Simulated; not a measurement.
# Ce4H8Bi, PBE: a self-consistent calculation at fixed positions

Program: an electronic-structure code (development build), plane waves with its own PAW datasets. The cell is a crystal's, with a point defect. It was generated, and needn't be a real material.

## Input

Lengths are in Å, energies in eV and positions fractional. Keys for the starting density, mixing and convergence are left out.

```yaml
crystal:
  lattice:
    - [-5.849519, 2.926725, 2.929621]
    - [2.921698, -2.922913, 5.849306]
    - [2.926508, 2.929389, 0.000833]
  atoms:
    - { symbol: Ce, position: [0.013831, 0.997943, 0.032228] }
    - { symbol: Ce, position: [0.009251, 0.507835, 0.492367] }
    - { symbol: Ce, position: [0.503222, 0.747648, 0.28123] }
    - { symbol: Ce, position: [0.526114, 0.264906, 0.755846] }
    - { symbol: H, position: [0.105651, 0.193752, 0.528735] }
    - { symbol: H, position: [0.121941, 0.695396, 0.07697] }
    - { symbol: H, position: [0.64068, 0.924044, 0.786386] }
    - { symbol: H, position: [0.610369, 0.45738, 0.296702] }
    - { symbol: H, position: [0.379644, 0.581174, 0.740331] }
    - { symbol: H, position: [0.354261, 0.05423, 0.185133] }
    - { symbol: H, position: [0.862125, 0.313747, 0.914972] }
    - { symbol: H, position: [0.872133, 0.819268, 0.406852] }
    - { symbol: Bi, position: [0.809668, 0.118592, 0.353916] }
kpoints:
  mp_grid: { grid: [3, 3, 5], shift: [0.5, 0.5, 0.5] }
magnetization:
  spin_polarized: false
scf:
  occupations: { method: fermi_dirac }
  lower_state_search: "off"
hamiltonian:
  pseudopotentials: { kind: paw }
  xc: pbe
basis:
  ecutwfc: 420
```

## Result

- Free energy: -38827.2469 eV per cell, -2986.7113 eV per atom (its zero depends on the PAW datasets)
- Energy extrapolated to zero smearing: -38826.7680 eV per cell
- Valence electrons: 71
- k-points at the start of the run: 23
- Spin: not polarised

Electrons near each atom are the smooth valence density's integral over a sphere (radii in Å: Ce 1.40, H 0.66, Bi 1.40). The spheres may overlap, only waves up to 11 Å⁻¹ are summed, and the values aren't ionic charges.

| Atom | Electrons |
|---|---|
| Ce 1 | 9.59 |
| Ce 2 | 9.30 |
| Ce 3 | 9.27 |
| Ce 4 | 9.28 |
| H 5 | 0.65 |
| H 6 | 0.64 |
| H 7 | 0.63 |
| H 8 | 0.64 |
| H 9 | 0.64 |
| H 10 | 0.63 |
| H 11 | 0.64 |
| H 12 | 0.64 |
| Bi 13 | 13.46 |

Long-wave Fourier components of the smooth valence density, as its integral over the cell times exp(-iG·r), in electrons:

| h k l | d, Å | Re | Im |
|---|---|---|---|
| 0 1 0 | 7.054 | 8.66 | -7.93 |
| 1 0 0 | 6.760 | 4.95 | 12.6 |
| 1 -1 0 | 5.367 | -4.40 | 10.6 |
| 1 1 0 | 4.506 | 12.1 | 4.50 |
| 0 0 1 | 3.960 | -7.07 | -9.87 |
| 1 0 -1 | 3.958 | -7.55 | -1.13 |
| 0 1 -1 | 3.531 | 0.54 | 9.40 |
| 1 -1 -1 | 3.529 | -4.17 | -8.09 |
| 0 2 0 | 3.527 | 0.79 | -8.70 |
| 0 1 1 | 3.381 | 12.5 | -4.25 |
| 2 0 0 | 3.380 | 14.7 | 2.57 |
| 1 1 -1 | 3.380 | 13.9 | 3.77 |
| 1 -2 0 | 3.376 | 13.8 | 3.30 |
| 2 -1 0 | 3.277 | -8.21 | -0.53 |

This state isn't known to be the ground state.
